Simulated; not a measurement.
# F11Nb2VNa, r2SCAN: a self-consistent calculation at fixed positions

Program: an electronic-structure code (development build), plane waves with its own PAW datasets. The cell is a known structure type with other elements put in, at an estimated volume. It was generated, and needn't be a real material.

## Input

Lengths are in Å, energies in eV and positions fractional. Keys for the starting density, mixing and convergence are left out.

```yaml
crystal:
  lattice:
    - [4.543247, 3.372631, 0.0]
    - [4.543247, -3.372631, 0.0]
    - [3.396453, 0.0, -6.933021]
  atoms:
    - { symbol: F, position: [0.26589, 0.26589, 0.89111] }
    - { symbol: F, position: [0.73411, 0.73411, 0.10889] }
    - { symbol: Nb, position: [0.50282, 0.50282, 0.7662] }
    - { symbol: Nb, position: [0.49718, 0.49718, 0.2338] }
    - { symbol: V, position: [0.0, 0.0, 0.5] }
    - { symbol: F, position: [0.5, 0.5, 0.5] }
    - { symbol: F, position: [0.22143, 0.80249, 0.69197] }
    - { symbol: F, position: [0.19751, 0.77857, 0.30803] }
    - { symbol: F, position: [0.77857, 0.19751, 0.30803] }
    - { symbol: F, position: [0.80249, 0.22143, 0.69197] }
    - { symbol: F, position: [0.33117, 0.66883, 0.0] }
    - { symbol: F, position: [0.66883, 0.33117, 0.0] }
    - { symbol: Na, position: [0.0, 0.0, 0.0] }
    - { symbol: F, position: [0.25288, 0.25288, 0.35132] }
    - { symbol: F, position: [0.74712, 0.74712, 0.64868] }
kpoints:
  mp_grid: { grid: [4, 4, 3], shift: [0.0, 0.0, 0.0] }
magnetization:
  spin_polarized: false
scf:
  occupations: { method: fermi_dirac }
  lower_state_search: "off"
hamiltonian:
  pseudopotentials: { kind: paw }
  xc: r2scan
basis:
  ecutwfc: 500
```

## Result

- Free energy: -22453.7233 eV per cell, -1496.9149 eV per atom (its zero depends on the PAW datasets)
- Energy extrapolated to zero smearing: -22453.5075 eV per cell
- Valence electrons: 125
- k-points at the start of the run: 17
- Spin: not polarised

Electrons near each atom are the smooth valence density's integral over a sphere (radii in Å: F 0.96, Nb 1.40, V 1.40, Na 1.40). The spheres may overlap, only waves up to 11 Å⁻¹ are summed, and the values aren't ionic charges.

| Atom | Electrons |
|---|---|
| F 1 | 6.77 |
| F 2 | 6.77 |
| Nb 3 | 11.62 |
| Nb 4 | 11.62 |
| V 5 | 12.10 |
| F 6 | 6.79 |
| F 7 | 6.76 |
| F 8 | 6.76 |
| F 9 | 6.76 |
| F 10 | 6.76 |
| F 11 | 6.78 |
| F 12 | 6.78 |
| Na 13 | 8.41 |
| F 14 | 6.77 |
| F 15 | 6.77 |

Long-wave Fourier components of the smooth valence density, as its integral over the cell times exp(-iG·r), in electrons:

| h k l | d, Å | Re | Im |
|---|---|---|---|
| 0 0 1 | 6.933 | -1.47 | 0.00 |
| 0 1 0 | 5.199 | -8.88 | 0.00 |
| 1 0 0 | 5.199 | -8.88 | 0.00 |
| 0 1 1 | 4.865 | -9.79 | 0.00 |
| 1 0 1 | 4.865 | -9.79 | 0.00 |
| 1 1 1 | 4.482 | -2.59 | 0.00 |
| 1 1 0 | 4.080 | 52.4 | 0.00 |
| 0 1 -1 | 3.692 | -4.65 | 0.00 |
| 1 0 -1 | 3.692 | -4.65 | 0.00 |
| 1 1 2 | 3.512 | -2.33 | 0.00 |
| 0 0 2 | 3.466 | 0.31 | 0.00 |
| 1 -1 0 | 3.373 | 33.3 | 0.00 |
| 0 1 2 | 3.350 | 36.3 | 0.00 |
| 1 0 2 | 3.350 | 36.3 | 0.00 |

This state isn't known to be the ground state.
